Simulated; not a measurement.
# Si2Sr2N4, r2SCAN: a self-consistent calculation at fixed positions

Program: an electronic-structure code (development build), plane waves with its own PAW datasets. The cell is a known structure type with other elements put in, at an estimated volume. It was generated, and needn't be a real material.

## Input

Lengths are in Å, energies in eV and positions fractional. Keys for the starting density, mixing and convergence are left out.

```yaml
crystal:
  lattice:
    - [0.0, 4.691796, 0.0]
    - [4.691796, 0.0, 0.0]
    - [2.345898, 2.345898, -5.900461]
  atoms:
    - { symbol: Si, position: [0.625, 0.375, 0.25] }
    - { symbol: Si, position: [0.375, 0.625, 0.75] }
    - { symbol: Sr, position: [0.875, 0.125, 0.75] }
    - { symbol: Sr, position: [0.125, 0.875, 0.25] }
    - { symbol: "N", position: [0.33425, 0.08425, 0.8315] }
    - { symbol: "N", position: [0.08425, 0.33425, 0.3315] }
    - { symbol: "N", position: [0.66575, 0.91575, 0.1685] }
    - { symbol: "N", position: [0.91575, 0.66575, 0.6685] }
kpoints:
  mp_grid: { grid: [4, 4, 3], shift: [0.5, 0.5, 0.5] }
magnetization:
  spin_polarized: false
scf:
  occupations: { method: fermi_dirac }
  lower_state_search: "off"
hamiltonian:
  pseudopotentials: { kind: paw }
  xc: r2scan
basis:
  ecutwfc: 500
```

## Result

- Free energy: -9920.8837 eV per cell, -1240.1105 eV per atom (its zero depends on the PAW datasets)
- Energy extrapolated to zero smearing: -9920.7649 eV per cell
- Valence electrons: 48
- k-points at the start of the run: 16
- Spin: not polarised

Electrons near each atom are the smooth valence density's integral over a sphere (radii in Å: Si 1.40, Sr 1.40, N 1.02). The spheres may overlap, only waves up to 11 Å⁻¹ are summed, and the values aren't ionic charges.

| Atom | Electrons |
|---|---|
| Si 1 | 2.66 |
| Si 2 | 2.66 |
| Sr 3 | 8.38 |
| Sr 4 | 8.38 |
| N 5 | 4.58 |
| N 6 | 4.58 |
| N 7 | 4.58 |
| N 8 | 4.58 |

Long-wave Fourier components of the smooth valence density, as the integral over the cell of the density times exp(-iG·r), in electrons:

| h k l | d, Å | Re | Im |
|---|---|---|---|
| 0 1 0 | 4.360 | 9.78 | 0.00 |
| 0 1 1 | 4.360 | 9.78 | 0.00 |
| 1 0 0 | 4.360 | 9.78 | 0.00 |
| 1 0 1 | 4.360 | -9.78 | 0.00 |
| 0 1 2 | 3.014 | 1.30 | 0.00 |
| 0 1 -1 | 3.014 | 1.30 | 0.00 |
| 1 0 2 | 3.014 | 1.30 | 0.00 |
| 1 0 -1 | 3.014 | -1.30 | 0.00 |
| 0 0 2 | 2.950 | -17.9 | 0.00 |
| 1 1 0 | 2.892 | -0.98 | 0.00 |
| 1 1 2 | 2.892 | 0.98 | 0.00 |
| 1 -1 1 | 2.892 | 0.98 | 0.00 |
| 1 -1 -1 | 2.892 | -0.98 | 0.00 |
| 0 2 1 | 2.346 | 17.6 | 0.00 |

This state isn't known to be the ground state.
